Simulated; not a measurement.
# K3Sb, PBE with spin-orbit coupling: a self-consistent calculation at fixed positions

Program: an electronic-structure code (development build), plane waves with its own PAW datasets. The cell is strained, with displaced atoms. It was generated, and needn't be a real material.

## Input

Lengths are in Å, energies in eV and positions fractional. Keys for the starting density, mixing and convergence are left out.

```yaml
crystal:
  lattice:
    - [-0.059325, 4.126055, 4.091581]
    - [3.989181, -0.014189, 4.046446]
    - [4.01327, 4.105008, -0.038278]
  atoms:
    - { symbol: K, position: [0.536174, 0.486221, 0.497919] }
    - { symbol: K, position: [0.753655, 0.745609, 0.764146] }
    - { symbol: Sb, position: [0.975004, 0.994232, 0.998856] }
    - { symbol: K, position: [0.277304, 0.24902, 0.265227] }
kpoints:
  mp_grid: { grid: [4, 4, 4], shift: [0.0, 0.5, 0.0] }
magnetization:
  noncollinear: true
  spin_orbit: true
scf:
  occupations: { method: fermi_dirac, width: 0.0604 }
hamiltonian:
  pseudopotentials: { kind: paw_fr }
  xc: pbe
basis:
  ecutwfc: 420
```

## Result

- Free energy: -11101.6257 eV per cell, -2775.4064 eV per atom (its zero depends on the PAW datasets)
- Energy extrapolated to zero smearing: -11101.6257 eV per cell
- Valence electrons: 42
- k-points at the start of the run: 32
- Spin: spinor wavefunctions, with every site's spin moment under 0.01 μB

Electrons near each atom are the smooth valence density's integral over a sphere (radii in Å: K 1.40, Sb 1.40). The spheres may overlap, only waves up to 11 Å⁻¹ are summed, and the values aren't ionic charges.

| Atom | Electrons |
|---|---|
| K 1 | 7.84 |
| K 2 | 7.89 |
| Sb 3 | 13.14 |
| K 4 | 7.89 |

Long-wave Fourier components of the smooth valence density, as its integral over the cell times exp(-iG·r), in electrons:

| h k l | d, Å | Re | Im |
|---|---|---|---|
| 1 0 0 | 4.760 | 4.42 | 3.54 |
| 0 0 1 | 4.727 | 5.33 | 0.01 |
| 0 1 0 | 4.689 | 5.22 | -0.15 |
| 1 1 1 | 4.668 | 6.32 | 3.06 |
| 1 0 1 | 4.122 | 4.83 | 2.85 |
| 1 1 0 | 4.088 | 4.64 | 2.26 |
| 0 1 1 | 4.030 | 4.76 | 2.03 |
| 2 1 1 | 2.905 | 21.9 | -1.25 |
| 0 1 -1 | 2.900 | 23.1 | 1.67 |
| 1 0 -1 | 2.900 | 22.9 | 0.08 |
| 1 -1 0 | 2.894 | 22.7 | -1.57 |
| 1 1 2 | 2.869 | 22.4 | -1.32 |
| 1 2 1 | 2.841 | 22.3 | 0.30 |
| 2 0 1 | 2.491 | 4.38 | 3.75 |

This state isn't known to be the ground state.
